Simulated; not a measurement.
# BaV2O6, a composed functional: a self-consistent calculation at fixed positions

Program: an electronic-structure code (development build), plane waves with its own PAW datasets. The cell is a known structure type with other elements put in, at an estimated volume. It was generated, and needn't be a real material.

## Input

Lengths are in Å, energies in eV and positions fractional. Keys for the starting density, mixing and convergence are left out.

```yaml
crystal:
  lattice:
    - [0.0, 3.900293, 0.0]
    - [5.145541, -1.950147, 0.0]
    - [2.70599, 0.0, -6.852008]
  atoms:
    - { symbol: Ba, position: [0.0, 0.0, 0.0] }
    - { symbol: V, position: [0.8148, 0.6126, 0.6554] }
    - { symbol: V, position: [0.2022, 0.3874, 0.3446] }
    - { symbol: O, position: [0.673, 0.308, 0.89] }
    - { symbol: O, position: [0.365, 0.692, 0.11] }
    - { symbol: O, position: [0.978, 0.93, 0.723] }
    - { symbol: O, position: [0.048, 0.07, 0.277] }
    - { symbol: O, position: [0.708, 0.384, 0.436] }
    - { symbol: O, position: [0.324, 0.616, 0.564] }
kpoints:
  mp_grid: { grid: [3, 2, 2], shift: [0, 0, 0] }
magnetization:
  spin_polarized: false
scf:
  occupations: { method: fermi_dirac }
hamiltonian:
  pseudopotentials: { kind: paw }
  xc: { preset: r2scan0, exx: 0.392 }
basis:
  ecutwfc: 500
```

## Result

The hybrid ran on the mesh above. Its free energy and density were then corrected to a 5×4×3 mesh, by adding the change that an r2SCAN run showed between the two meshes.

- Free energy: -15200.4216 eV per cell, -1688.9357 eV per atom (its zero depends on the PAW datasets)
- Valence electrons: 72
- k-points at the start of the run: 8
- Spin: not polarised

Electrons near each atom are the smooth valence density's integral over a sphere (radii in Å: Ba 1.40, V 1.40, O 0.95). The spheres may overlap, only waves up to 11 Å⁻¹ are summed, and the values aren't ionic charges.

| Atom | Electrons |
|---|---|
| Ba 1 | 7.68 |
| V 2 | 12.32 |
| V 3 | 12.32 |
| O 4 | 5.64 |
| O 5 | 5.64 |
| O 6 | 5.63 |
| O 7 | 5.63 |
| O 8 | 5.62 |
| O 9 | 5.62 |

Long-wave Fourier components of the smooth valence density, as its integral over the cell times exp(-iG·r), in electrons:

| h k l | d, Å | Re | Im |
|---|---|---|---|
| 0 0 1 | 6.852 | -8.57 | 0.00 |
| 0 1 1 | 4.848 | 5.83 | 0.00 |
| 0 1 0 | 4.786 | -11.3 | 0.00 |
| 1 0 0 | 3.612 | 11.3 | -0.09 |
| 1 -1 0 | 3.612 | 11.3 | -0.09 |
| 0 1 2 | 3.449 | 20.8 | 0.00 |
| 0 0 2 | 3.426 | -2.87 | 0.00 |
| 1 0 1 | 3.395 | -18.6 | 1.61 |
| 1 -1 -1 | 3.395 | -18.6 | 1.61 |
| 0 1 -1 | 3.383 | 24.0 | 0.00 |
| 1 0 -1 | 3.027 | 14.0 | -0.63 |
| 1 -1 1 | 3.027 | 14.0 | -0.63 |
| 1 0 2 | 2.678 | -8.57 | 1.68 |
| 1 -1 -2 | 2.678 | -8.56 | 1.68 |

This state isn't known to be the ground state.
